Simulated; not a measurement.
# Pd2NaVBr6, a composed functional: a self-consistent calculation at fixed positions

Program: an electronic-structure code (development build), plane waves with its own PAW datasets. The cell is a known structure type with other elements put in, then strained and with its atoms displaced. It was generated, and needn't be a real material.

## Input

Lengths are in Å, energies in eV and positions fractional. Keys for the starting density, mixing and convergence are left out.

```yaml
crystal:
  lattice:
    - [-0.002344, 4.89128, 4.866362]
    - [5.163435, -0.099329, 4.963347]
    - [5.177725, 5.002555, -0.113619]
  atoms:
    - { symbol: Pd, position: [0.257784, 0.291127, 0.237218] }
    - { symbol: Pd, position: [0.798226, 0.726114, 0.740322] }
    - { symbol: Na, position: [0.476393, 0.484738, 0.527066] }
    - { symbol: V, position: [0.984304, 0.051138, 0.977355] }
    - { symbol: Br, position: [0.201832, 0.752733, 0.839508] }
    - { symbol: Br, position: [0.736783, 0.222898, 0.805856] }
    - { symbol: Br, position: [0.761268, 0.217306, 0.288533] }
    - { symbol: Br, position: [0.249886, 0.71894, 0.287324] }
    - { symbol: Br, position: [0.788419, 0.762803, 0.202536] }
    - { symbol: Br, position: [0.251765, 0.211745, 0.781865] }
kpoints:
  mp_grid: { grid: [3, 3, 3], shift: [0.5, 0.0, 0.5] }
magnetization:
  spin_polarized: false
scf:
  occupations: { method: fermi_dirac, width: 0.0584 }
  lower_state_search: "off"
hamiltonian:
  pseudopotentials: { kind: paw }
  xc: { exchange: r2scan, correlation: pbesol }
basis:
  ecutwfc: 500
```

## Result

- Free energy: -35194.5459 eV per cell, -3519.4546 eV per atom (its zero depends on the PAW datasets)
- Energy extrapolated to zero smearing: -35194.4919 eV per cell
- Valence electrons: 100
- k-points at the start of the run: 14
- Spin: not polarised

Electrons near each atom are the smooth valence density's integral over a sphere (radii in Å: Pd 1.40, Na 1.40, V 1.40, Br 1.40). The spheres may overlap, only waves up to 11 Å⁻¹ are summed, and the values aren't ionic charges.

| Atom | Electrons |
|---|---|
| Pd 1 | 16.85 |
| Pd 2 | 16.84 |
| Na 3 | 8.62 |
| V 4 | 12.77 |
| Br 5 | 6.21 |
| Br 6 | 6.33 |
| Br 7 | 6.13 |
| Br 8 | 6.15 |
| Br 9 | 6.20 |
| Br 10 | 6.31 |

Long-wave Fourier components of the smooth valence density, as its integral over the cell times exp(-iG·r), in electrons:

| h k l | d, Å | Re | Im |
|---|---|---|---|
| 0 0 1 | 5.919 | 8.43 | 1.94 |
| 0 1 0 | 5.897 | -0.95 | -3.46 |
| 1 0 0 | 5.742 | 9.96 | -0.75 |
| 1 1 1 | 5.738 | 6.76 | -2.10 |
| 0 1 1 | 5.172 | -0.77 | 0.26 |
| 1 0 1 | 4.993 | -1.92 | 4.53 |
| 1 1 0 | 4.968 | -1.57 | 11.3 |
| 0 1 -1 | 3.599 | 33.6 | -5.74 |
| 1 1 2 | 3.596 | 36.7 | 4.86 |
| 1 0 -1 | 3.589 | 35.3 | -4.49 |
| 1 -1 0 | 3.588 | 32.8 | 0.58 |
| 1 2 1 | 3.577 | 32.9 | -6.78 |
| 2 1 1 | 3.450 | 32.9 | -6.20 |
| 0 1 2 | 3.114 | 7.07 | 3.42 |

This state isn't known to be the ground state.
